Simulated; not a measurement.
# YbB2Ru3, a composed functional: a self-consistent calculation at fixed positions

Program: an electronic-structure code (development build), plane waves with its own PAW datasets. The cell is disordered. It was generated, and needn't be a real material.

## Input

Lengths are in Å, energies in eV and positions fractional. Keys for the starting density, mixing and convergence are left out.

```yaml
crystal:
  lattice:
    - [3.93257, -0.32024, 0.559017]
    - [0.775664, 4.45778, 0.396664]
    - [0.267455, 0.084917, 4.856018]
  atoms:
    - { symbol: Yb, position: [0.847618, 0.183749, 0.658671] }
    - { symbol: B, position: [0.36215, 0.437558, 0.473651] }
    - { symbol: B, position: [0.853632, 0.612036, 0.911765] }
    - { symbol: Ru, position: [0.018424, 0.759362, 0.272058] }
    - { symbol: Ru, position: [0.369417, 0.757733, 0.774298] }
    - { symbol: Ru, position: [0.289276, 0.247436, 0.098914] }
kpoints:
  mp_grid: { grid: [5, 4, 4], shift: [0.0, 0.0, 0.5] }
magnetization:
  spin_polarized: false
scf:
  occupations: { method: methfessel_paxton, width: 0.1576 }
  lower_state_search: standard
hamiltonian:
  pseudopotentials: { kind: paw }
  xc: { exchange: r2scan, correlation: pbe }
basis:
  ecutwfc: 500
```

## Result

- Free energy: -31784.2092 eV per cell, -5297.3682 eV per atom (its zero depends on the PAW datasets)
- Energy extrapolated to zero smearing: -31784.2103 eV per cell
- Valence electrons: 78
- k-points at the start of the run: 40
- Spin: not polarised

Electrons near each atom are the smooth valence density's integral over a sphere (radii in Å: Yb 1.40, B 1.15, Ru 1.40). The spheres may overlap, only waves up to 11 Å⁻¹ are summed, and the values aren't ionic charges.

| Atom | Electrons |
|---|---|
| Yb 1 | 22.42 |
| B 2 | 2.85 |
| B 3 | 2.83 |
| Ru 4 | 15.31 |
| Ru 5 | 15.46 |
| Ru 6 | 15.21 |

Long-wave Fourier components of the smooth valence density, as its integral over the cell times exp(-iG·r), in electrons:

| h k l | d, Å | Re | Im |
|---|---|---|---|
| 0 0 1 | 4.751 | -0.56 | 10.2 |
| 0 1 0 | 4.497 | 5.96 | -4.98 |
| 1 0 0 | 3.897 | 11.5 | -5.91 |
| 0 1 1 | 3.435 | 3.35 | 7.13 |
| 1 0 1 | 3.327 | -20.6 | -21.7 |
| 0 1 -1 | 3.119 | -9.70 | -3.38 |
| 1 1 0 | 3.072 | 14.4 | 2.65 |
| 1 1 1 | 2.870 | 3.27 | 22.2 |
| 1 -1 0 | 2.832 | -5.69 | 7.36 |
| 1 0 -1 | 2.774 | 3.66 | -7.51 |
| 1 -1 1 | 2.514 | -15.4 | -24.3 |
| 0 0 2 | 2.375 | -16.5 | -14.4 |
| 1 1 -1 | 2.363 | -29.4 | -18.9 |
| 1 -1 -1 | 2.359 | 30.7 | 8.03 |

This state isn't known to be the ground state.
